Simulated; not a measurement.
# Yb2Zn2Sn2, a composed functional: a self-consistent calculation at fixed positions

Program: an electronic-structure code (development build), plane waves with its own PAW datasets. The cell is strained, with displaced atoms. It was generated, and needn't be a real material.

## Input

Lengths are in Å, energies in eV and positions fractional. Keys for the starting density, mixing and convergence are left out.

```yaml
crystal:
  lattice:
    - [2.427451, 4.140442, 0.018626]
    - [-2.412307, 4.131698, 0.006767]
    - [0.01907, 0.023576, 7.668389]
  atoms:
    - { symbol: Yb, position: [0.987875, 0.012295, 0.262543], spin: 1.0 }
    - { symbol: Yb, position: [0.981553, 0.003316, 0.764908], spin: 1.0 }
    - { symbol: Zn, position: [0.324521, 0.342645, 0.057206] }
    - { symbol: Zn, position: [0.673333, 0.663151, 0.54784] }
    - { symbol: Sn, position: [0.355071, 0.322978, 0.487403] }
    - { symbol: Sn, position: [0.649353, 0.668056, 0.958401] }
kpoints:
  mp_grid: { grid: [3, 3, 1], shift: [0, 0, 0] }
magnetization:
  spin_polarized: true
scf:
  occupations: { method: fermi_dirac }
hamiltonian:
  pseudopotentials: { kind: paw }
  xc:
    exchange: pbe
    correlation: pbe
    exx: { coeff: 0.49, omega: 0.266 }
basis:
  ecutwfc: 420
```

## Result

The hybrid ran on the mesh above. Its free energy and density were then corrected to a 4×4×3 mesh, by adding the change that a PBE run showed between the two meshes.

- Free energy: -46292.1766 eV per cell, -7715.3628 eV per atom (its zero depends on the PAW datasets)
- Valence electrons: 100
- k-points at the start of the run: 5
- Spin: collinear
- Total spin moment of the cell: about 0.6 μB

Electrons near each atom are the smooth valence density's integral over a sphere (radii in Å: Yb 1.40, Zn 1.40, Sn 1.40). The spheres may overlap, only waves up to 11 Å⁻¹ are summed, and the values aren't ionic charges. The spin moments are the program's own, from other spheres that don't overlap.

| Atom | Electrons | Spin moment, μB |
|---|---|---|
| Yb 1 | 22.10 | 0.05 |
| Yb 2 | 22.14 | 0.05 |
| Zn 3 | 11.10 | 0.03 |
| Zn 4 | 11.14 | 0.04 |
| Sn 5 | 12.30 | 0.03 |
| Sn 6 | 12.29 | 0.02 |

Long-wave Fourier components of the smooth valence density, as its integral over the cell times exp(-iG·r), in electrons:

| h k l | d, Å | Re | Im |
|---|---|---|---|
| 0 0 1 | 7.668 | -0.26 | 1.63 |
| 1 0 0 | 4.184 | 16.9 | 3.83 |
| 0 1 0 | 4.171 | 18.4 | -1.99 |
| 1 1 0 | 4.136 | 19.7 | 1.81 |
| 0 0 2 | 3.834 | -3.70 | 1.25 |
| 1 0 1 | 3.684 | -7.92 | -1.48 |
| 0 1 -1 | 3.666 | 8.78 | 2.23 |
| 0 1 1 | 3.662 | -9.23 | 1.27 |
| 1 0 -1 | 3.661 | 9.58 | 0.23 |
| 1 1 1 | 3.650 | 7.30 | -2.18 |
| 1 1 -1 | 3.631 | -5.51 | -0.99 |
| 1 0 2 | 2.837 | -49.4 | 3.85 |
| 0 1 -2 | 2.824 | -42.4 | -7.26 |
| 0 1 2 | 2.821 | -47.5 | 9.56 |

This state isn't known to be the ground state.
